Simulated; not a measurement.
# Pb, LDA: a self-consistent calculation at fixed positions

Program: an electronic-structure code (development build), plane waves with its own PAW datasets. The cell is a known structure type with other elements put in, at an estimated volume. It was generated, and needn't be a real material.

## Input

Lengths are in Å, energies in eV and positions fractional. Keys for the starting density, mixing and convergence are left out.

```yaml
crystal:
  lattice:
    - [-2.029639, 2.029639, 2.029639]
    - [2.029639, -2.029639, 2.029639]
    - [2.029639, 2.029639, -2.029639]
  atoms:
    - { symbol: Pb, position: [0.0, 0.0, 0.0] }
kpoints:
  mp_grid: { grid: [6, 6, 6], shift: [0.0, 0.0, 0.0] }
magnetization:
  spin_polarized: false
scf:
  occupations: { method: fermi_dirac, width: 0.041 }
  lower_state_search: "off"
hamiltonian:
  pseudopotentials: { kind: paw }
  xc: lda
basis:
  ecutwfc: 420
```

## Result

- Free energy: -11602.2360 eV per cell, -11602.2360 eV per atom (its zero depends on the PAW datasets)
- Energy extrapolated to zero smearing: -11602.2345 eV per cell
- Valence electrons: 14
- k-points at the start of the run: 16
- Spin: not polarised

Electrons near each atom are the smooth valence density's integral over a sphere (radii in Å: Pb 1.40). The spheres may overlap, only waves up to 11 Å⁻¹ are summed, and the values aren't ionic charges.

| Atom | Electrons |
|---|---|
| Pb 1 | 11.93 |

Long-wave Fourier components of the smooth valence density, as its integral over the cell times exp(-iG·r), in electrons:

| h k l | d, Å | Re | Im |
|---|---|---|---|
| 0 0 1 | 2.870 | 7.09 | 0.00 |
| 0 1 0 | 2.870 | 7.09 | 0.00 |
| 0 1 -1 | 2.870 | 7.09 | 0.00 |
| 1 0 0 | 2.870 | 7.09 | 0.00 |
| 1 0 -1 | 2.870 | 7.09 | 0.00 |
| 1 -1 0 | 2.870 | 7.09 | 0.00 |
| 1 1 -1 | 2.030 | 4.37 | 0.00 |
| 1 -1 1 | 2.030 | 4.37 | 0.00 |
| 1 -1 -1 | 2.030 | 4.37 | 0.00 |
| 0 2 -1 | 1.657 | 2.90 | 0.00 |
| 1 1 0 | 1.657 | 2.90 | 0.00 |
| 1 1 -2 | 1.657 | 2.90 | 0.00 |
| 2 0 -1 | 1.657 | 2.90 | 0.00 |
| 2 -1 0 | 1.657 | 2.90 | 0.00 |

This state isn't known to be the ground state.
